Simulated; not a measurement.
# Ba2As2Na2Sb2, r2SCAN: a self-consistent calculation at fixed positions

Program: an electronic-structure code (development build), plane waves with its own PAW datasets. The cell is a known structure type with other elements put in, at an estimated volume. It was generated, and needn't be a real material.

## Input

Lengths are in Å, energies in eV and positions fractional. Keys for the starting density, mixing and convergence are left out.

```yaml
crystal:
  lattice:
    - [4.719312, 0.0, 0.0]
    - [0.0, 4.719312, 0.0]
    - [0.0, 0.0, 10.397948]
  atoms:
    - { symbol: Ba, position: [0.75, 0.75, 0.35079] }
    - { symbol: Ba, position: [0.25, 0.25, 0.64921] }
    - { symbol: As, position: [0.25, 0.75, 0.5] }
    - { symbol: As, position: [0.75, 0.25, 0.5] }
    - { symbol: Na, position: [0.25, 0.75, 0.0] }
    - { symbol: Na, position: [0.75, 0.25, 0.0] }
    - { symbol: Sb, position: [0.25, 0.25, 0.16604] }
    - { symbol: Sb, position: [0.75, 0.75, 0.83396] }
kpoints:
  mp_grid: { grid: [4, 4, 2], shift: [0.0, 0.0, 0.5] }
magnetization:
  spin_polarized: false
scf:
  occupations: { method: fermi_dirac }
  lower_state_search: "off"
hamiltonian:
  pseudopotentials: { kind: paw }
  xc: r2scan
basis:
  ecutwfc: 500
```

## Result

- Free energy: -37634.1150 eV per cell, -4704.2644 eV per atom (its zero depends on the PAW datasets)
- Energy extrapolated to zero smearing: -37633.9907 eV per cell
- Valence electrons: 98
- k-points at the start of the run: 6
- Spin: not polarised

Electrons near each atom are the smooth valence density's integral over a sphere (radii in Å: Ba 1.40, As 1.40, Na 1.40, Sb 1.40). The spheres may overlap, only waves up to 11 Å⁻¹ are summed, and the values aren't ionic charges.

| Atom | Electrons |
|---|---|
| Ba 1 | 7.56 |
| Ba 2 | 7.56 |
| As 3 | 14.09 |
| As 4 | 14.09 |
| Na 5 | 8.43 |
| Na 6 | 8.43 |
| Sb 7 | 13.07 |
| Sb 8 | 13.07 |

Long-wave Fourier components of the smooth valence density, as its integral over the cell times exp(-iG·r), in electrons:

| h k l | d, Å | Re | Im |
|---|---|---|---|
| 0 0 1 | 10.398 | -7.87 | 0.00 |
| 0 0 2 | 5.199 | 25.5 | 0.00 |
| 0 1 1 | 4.297 | -10.5 | 0.00 |
| 0 1 -1 | 4.297 | 10.5 | 0.00 |
| 1 0 1 | 4.297 | -10.5 | 0.00 |
| 1 0 -1 | 4.297 | 10.5 | 0.00 |
| 0 1 2 | 3.494 | -25.8 | 0.00 |
| 0 1 -2 | 3.494 | 25.8 | 0.00 |
| 1 0 2 | 3.494 | -25.8 | 0.00 |
| 1 0 -2 | 3.494 | 25.8 | 0.00 |
| 0 0 3 | 3.466 | -19.5 | 0.00 |
| 1 1 0 | 3.337 | 8.02 | 0.00 |
| 1 -1 0 | 3.337 | -8.02 | 0.00 |
| 1 1 1 | 3.177 | -12.1 | 0.00 |

This state isn't known to be the ground state.
